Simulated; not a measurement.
# K2F10, a composed functional: a self-consistent calculation at fixed positions

Program: an electronic-structure code (development build), plane waves with its own PAW datasets. The cell is a known structure type with other elements put in, then strained and with its atoms displaced. It was generated, and needn't be a real material.

## Input

Lengths are in Å, energies in eV and positions fractional. Keys for the starting density, mixing and convergence are left out.

```yaml
crystal:
  lattice:
    - [-0.163626, 5.83632, -0.073876]
    - [5.504238, -0.163626, -0.062208]
    - [2.726263, 2.902799, -5.304742]
  atoms:
    - { symbol: K, position: [0.288471, 0.250385, 0.482731] }
    - { symbol: K, position: [0.768258, 0.77855, 0.487125] }
    - { symbol: F, position: [0.758343, 0.265728, 0.747214] }
    - { symbol: F, position: [0.260919, 0.480555, 0.767004] }
    - { symbol: F, position: [0.449689, 0.974302, 0.742998] }
    - { symbol: F, position: [0.997409, 0.778326, 0.744677] }
    - { symbol: F, position: [0.749425, 0.557386, 0.236039] }
    - { symbol: F, position: [0.23972, 0.680477, 0.262094] }
    - { symbol: F, position: [0.035881, 0.213277, 0.236338] }
    - { symbol: F, position: [0.484415, 0.002465, 0.28849] }
    - { symbol: F, position: [0.471282, 0.995411, 0.988499] }
    - { symbol: F, position: [0.028328, 0.512933, 0.975949] }
kpoints:
  mp_grid: { grid: [4, 4, 4], shift: [0.5, 0.5, 0.0] }
magnetization:
  spin_polarized: false
scf:
  occupations: { method: fermi_dirac }
  lower_state_search: "off"
hamiltonian:
  pseudopotentials: { kind: paw }
  xc:
    exchange: { pbe: { weight: 1.0, kappa: 1.027, mu: 0.1715 } }
    correlation: pbesol
basis:
  ecutwfc: 420
```

## Result

- Free energy: -11097.7936 eV per cell, -924.8161 eV per atom (its zero depends on the PAW datasets)
- Energy extrapolated to zero smearing: -11097.6909 eV per cell
- Valence electrons: 88
- k-points at the start of the run: 32
- Spin: not polarised

Electrons near each atom are the smooth valence density's integral over a sphere (radii in Å: K 1.40, F 0.96). The spheres may overlap, only waves up to 11 Å⁻¹ are summed, and the values aren't ionic charges.

| Atom | Electrons |
|---|---|
| K 1 | 8.01 |
| K 2 | 7.96 |
| F 3 | 6.47 |
| F 4 | 6.54 |
| F 5 | 6.49 |
| F 6 | 6.49 |
| F 7 | 6.50 |
| F 8 | 6.48 |
| F 9 | 6.50 |
| F 10 | 6.49 |
| F 11 | 6.32 |
| F 12 | 6.39 |

Long-wave Fourier components of the smooth valence density, as its integral over the cell times exp(-iG·r), in electrons:

| h k l | d, Å | Re | Im |
|---|---|---|---|
| 0 0 1 | 5.234 | -2.65 | 0.02 |
| 1 0 1 | 5.150 | 2.71 | -1.56 |
| 1 0 0 | 5.036 | -0.44 | -5.84 |
| 0 1 1 | 4.913 | -2.56 | 0.77 |
| 0 1 0 | 4.821 | 0.94 | 2.43 |
| 1 -1 0 | 4.120 | -15.7 | -1.41 |
| 1 1 1 | 3.887 | -15.5 | 0.29 |
| 1 -1 1 | 3.239 | -16.2 | -3.54 |
| 1 -1 -1 | 3.235 | -20.6 | 6.36 |
| 1 1 2 | 3.173 | -23.0 | -1.57 |
| 1 1 0 | 3.071 | -21.4 | 1.98 |
| 1 0 2 | 3.029 | 1.83 | -1.30 |
| 0 1 2 | 2.977 | 1.10 | -0.51 |
| 1 0 -1 | 2.960 | 2.34 | -1.90 |

This state isn't known to be the ground state.
